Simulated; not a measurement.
# Cu4As4O12, PBE +U: a self-consistent calculation at fixed positions

Program: an electronic-structure code (development build), plane waves with its own PAW datasets. The cell is a known structure type with other elements put in, at an estimated volume. It was generated, and needn't be a real material.

## Input

Lengths are in Å, energies in eV and positions fractional. Keys for the starting density, mixing and convergence are left out.

```yaml
crystal:
  lattice:
    - [2.61025414, 4.52109811, 0.0]
    - [7.8307604, -4.52109811, 0.0]
    - [-2.61025313, 1.50703304, 5.70446858]
  atoms:
    - { symbol: Cu, position: [0.0, 0.0, 0.0] }
    - { symbol: Cu, position: [0.5, 0.5, 0.0] }
    - { symbol: Cu, position: [0.0, 0.5, 0.5] }
    - { symbol: Cu, position: [0.5, 0.0, 0.5] }
    - { symbol: As, position: [0.0, 0.25, 0.75] }
    - { symbol: As, position: [0.5, 0.75, 0.75] }
    - { symbol: As, position: [0.0, 0.75, 0.25] }
    - { symbol: As, position: [0.5, 0.25, 0.25] }
    - { symbol: O, position: [0.137135, 0.387135, 0.75] }
    - { symbol: O, position: [0.637135, 0.887135, 0.75] }
    - { symbol: O, position: [0.137135, 0.112865, 0.75] }
    - { symbol: O, position: [0.637135, 0.612865, 0.75] }
    - { symbol: O, position: [0.22573, 0.75, 0.75] }
    - { symbol: O, position: [0.72573, 0.25, 0.75] }
    - { symbol: O, position: [0.362865, 0.112865, 0.25] }
    - { symbol: O, position: [0.862865, 0.612865, 0.25] }
    - { symbol: O, position: [0.362865, 0.387135, 0.25] }
    - { symbol: O, position: [0.862865, 0.887135, 0.25] }
    - { symbol: O, position: [0.27427, 0.75, 0.25] }
    - { symbol: O, position: [0.77427, 0.25, 0.25] }
kpoints:
  mp_grid: { grid: [4, 3, 3], shift: [0.5, 0.0, 0.0] }
magnetization:
  spin_polarized: true
scf:
  occupations: { method: fermi_dirac, width: 0.0411 }
hamiltonian:
  pseudopotentials: { kind: paw }
  xc: pbe
  hubbard:
    projectors: all-electron-ortho-atomic
    sites:
      - { species: Cu, l: d, u_eff: 6.8 }
      - { species: O, l: p, u_eff: 4.56 }
basis:
  ecutwfc: 420
```

## Result

- Free energy: -52675.3824 eV per cell, -2633.7691 eV per atom (its zero depends on the PAW datasets)
- Energy extrapolated to zero smearing: -52675.3824 eV per cell
- Valence electrons: 208
- k-points at the start of the run: 10
- Spin: collinear, with every site's spin moment under 0.01 μB

Electrons near each atom are the smooth valence density's integral over a sphere (radii in Å: Cu 1.40, As 1.40, O 0.95). The spheres may overlap, only waves up to 11 Å⁻¹ are summed, and the values aren't ionic charges.

| Atom | Electrons |
|---|---|
| Cu 1 | 18.05 |
| Cu 2 | 18.05 |
| Cu 3 | 18.05 |
| Cu 4 | 18.05 |
| As 5 | 19.68 |
| As 6 | 19.68 |
| As 7 | 19.68 |
| As 8 | 19.68 |
| O 9 | 6.20 |
| O 10 | 6.20 |
| O 11 | 6.20 |
| O 12 | 6.20 |
| O 13 | 6.20 |
| O 14 | 6.20 |
| O 15 | 6.20 |
| O 16 | 6.20 |
| O 17 | 6.20 |
| O 18 | 6.20 |
| O 19 | 6.20 |
| O 20 | 6.20 |

Long-wave Fourier components of the smooth valence density, as its integral over the cell times exp(-iG·r), in electrons:

| h k l | d, Å | Re | Im |
|---|---|---|---|
| 1 1 -1 | 3.997 | 5.15 | 0.00 |
| 1 -1 1 | 3.997 | 5.15 | 0.00 |
| 0 2 0 | 3.997 | 5.15 | 0.00 |
| 1 1 1 | 3.107 | 112 | 0.00 |
| 1 -1 -1 | 3.107 | 112 | 0.00 |
| 0 2 -2 | 3.107 | 112 | 0.00 |
| 0 0 2 | 2.852 | -34.5 | 0.00 |
| 2 0 0 | 2.610 | 69.4 | 0.00 |
| 1 3 -1 | 2.610 | 69.4 | 0.00 |
| 1 -3 1 | 2.610 | 69.4 | 0.00 |
| 2 0 1 | 2.374 | 34.5 | 0.00 |
| 2 0 -1 | 2.374 | -34.5 | 0.00 |
| 1 3 0 | 2.374 | -34.5 | 0.00 |
| 1 -3 0 | 2.374 | 34.5 | 0.00 |

This state isn't known to be the ground state.
